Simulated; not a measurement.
# Ni2F4, PBE: a self-consistent calculation at fixed positions

Program: an electronic-structure code (development build), plane waves with its own PAW datasets. The cell is a known structure type with other elements put in, at an estimated volume. It was generated, and needn't be a real material.

## Input

Lengths are in Å, energies in eV and positions fractional. Keys for the starting density, mixing and convergence are left out.

```yaml
crystal:
  lattice:
    - [4.66957819, 0.0, 0.0]
    - [0.0, 4.66957819, 0.0]
    - [0.0, 0.0, 3.06955506]
  atoms:
    - { symbol: Ni, position: [0.0, 0.0, 0.0], spin: 2.0 }
    - { symbol: Ni, position: [0.5, 0.5, 0.5], spin: -2.0 }
    - { symbol: F, position: [0.304, 0.304, 0.0] }
    - { symbol: F, position: [0.696, 0.696, 0.0] }
    - { symbol: F, position: [0.804, 0.196, 0.5] }
    - { symbol: F, position: [0.196, 0.804, 0.5] }
kpoints:
  mp_grid: { grid: [4, 4, 6], shift: [0.5, 0.5, 0.5] }
magnetization:
  spin_polarized: true
scf:
  occupations: { method: fermi_dirac, width: 0.0114 }
hamiltonian:
  pseudopotentials: { kind: paw }
  xc: pbe
basis:
  ecutwfc: 420
```

## Result

- Free energy: -14912.0432 eV per cell, -2485.3405 eV per atom (its zero depends on the PAW datasets)
- Energy extrapolated to zero smearing: -14912.0432 eV per cell
- Valence electrons: 64
- k-points at the start of the run: 18
- Spin: collinear
- Total spin moment of the cell: about 0.0 μB

Electrons near each atom are the smooth valence density's integral over a sphere (radii in Å: Ni 1.38, F 0.96). The spheres may overlap, only waves up to 11 Å⁻¹ are summed, and the values aren't ionic charges. The spin moments are the program's own, from other spheres that don't overlap.

| Atom | Electrons | Spin moment, μB |
|---|---|---|
| Ni 1 | 17.60 | 1.60 |
| Ni 2 | 17.60 | -1.60 |
| F 3 | 6.72 | -0.04 |
| F 4 | 6.72 | -0.04 |
| F 5 | 6.72 | 0.04 |
| F 6 | 6.72 | 0.04 |

Long-wave Fourier components of the smooth valence density, as its integral over the cell times exp(-iG·r), in electrons:

| h k l | d, Å | Re | Im |
|---|---|---|---|
| 1 1 0 | 3.302 | 30.4 | 0.00 |
| 1 -1 0 | 3.302 | 30.4 | 0.00 |
| 0 1 1 | 2.565 | 18.2 | 0.00 |
| 0 1 -1 | 2.565 | 18.2 | 0.00 |
| 1 0 1 | 2.565 | 18.2 | 0.00 |
| 1 0 -1 | 2.565 | 18.2 | 0.00 |
| 0 2 0 | 2.335 | 9.17 | 0.00 |
| 2 0 0 | 2.335 | 9.17 | 0.00 |
| 1 1 1 | 2.248 | -15.9 | 0.00 |
| 1 1 -1 | 2.248 | -15.9 | 0.00 |
| 1 -1 1 | 2.248 | 15.9 | 0.00 |
| 1 -1 -1 | 2.248 | 15.9 | 0.00 |
| 1 2 0 | 2.088 | 9.87 | 0.00 |
| 1 -2 0 | 2.088 | -9.87 | 0.00 |

This state isn't known to be the ground state.
